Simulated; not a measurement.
# KFBr3, PBE: a self-consistent calculation at fixed positions

Program: an electronic-structure code (development build), plane waves with its own PAW datasets. The cell is a known structure type with other elements put in, then strained and with its atoms displaced. It was generated, and needn't be a real material.

## Input

Lengths are in Å, energies in eV and positions fractional. Keys for the starting density, mixing and convergence are left out.

```yaml
crystal:
  lattice:
    - [3.57767, 2.025161, 3.804494]
    - [-3.634438, 1.986703, 3.875483]
    - [-0.06169, -4.232845, 3.954676]
  atoms:
    - { symbol: K, position: [0.992493, 0.992658, 0.003975] }
    - { symbol: F, position: [0.410924, 0.4142, 0.393559] }
    - { symbol: Br, position: [0.56648, 0.177866, 0.567906] }
    - { symbol: Br, position: [0.590328, 0.553157, 0.153459] }
    - { symbol: Br, position: [0.168901, 0.563999, 0.565365] }
kpoints:
  mp_grid: { grid: [4, 4, 3], shift: [0.0, 0.0, 0.5] }
magnetization:
  spin_polarized: false
scf:
  occupations: { method: fermi_dirac, width: 0.0583 }
  lower_state_search: "off"
hamiltonian:
  pseudopotentials: { kind: paw }
  xc: pbe
basis:
  ecutwfc: 420
```

## Result

- Free energy: -10687.3150 eV per cell, -2137.4630 eV per atom (its zero depends on the PAW datasets)
- Energy extrapolated to zero smearing: -10687.3015 eV per cell
- Valence electrons: 37
- k-points at the start of the run: 26
- Spin: not polarised

Electrons near each atom are the smooth valence density's integral over a sphere (radii in Å: K 1.40, F 0.96, Br 1.40). The spheres may overlap, only waves up to 11 Å⁻¹ are summed, and the values aren't ionic charges.

| Atom | Electrons |
|---|---|
| K 1 | 7.77 |
| F 2 | 7.14 |
| Br 3 | 6.75 |
| Br 4 | 6.79 |
| Br 5 | 6.65 |

Long-wave Fourier components of the smooth valence density, as its integral over the cell times exp(-iG·r), in electrons:

| h k l | d, Å | Re | Im |
|---|---|---|---|
| 0 0 1 | 5.582 | -4.63 | -3.98 |
| 0 1 0 | 5.478 | -5.93 | -3.74 |
| 1 0 0 | 5.438 | -4.97 | -2.50 |
| 0 1 1 | 4.341 | 10.3 | 11.2 |
| 1 0 1 | 4.249 | 10.7 | 11.2 |
| 1 1 0 | 4.175 | 11.0 | 11.1 |
| 1 1 1 | 3.876 | 3.27 | -16.7 |
| 1 0 -1 | 3.617 | 8.44 | 0.70 |
| 1 -1 0 | 3.605 | 8.97 | -0.86 |
| 0 1 -1 | 3.586 | 8.94 | -0.09 |
| 1 -1 -1 | 3.054 | 7.39 | 7.03 |
| 1 -1 1 | 3.003 | 6.36 | -7.64 |
| 1 1 -1 | 2.984 | 5.89 | -6.23 |
| 0 0 2 | 2.791 | 8.20 | -1.30 |

This state isn't known to be the ground state.
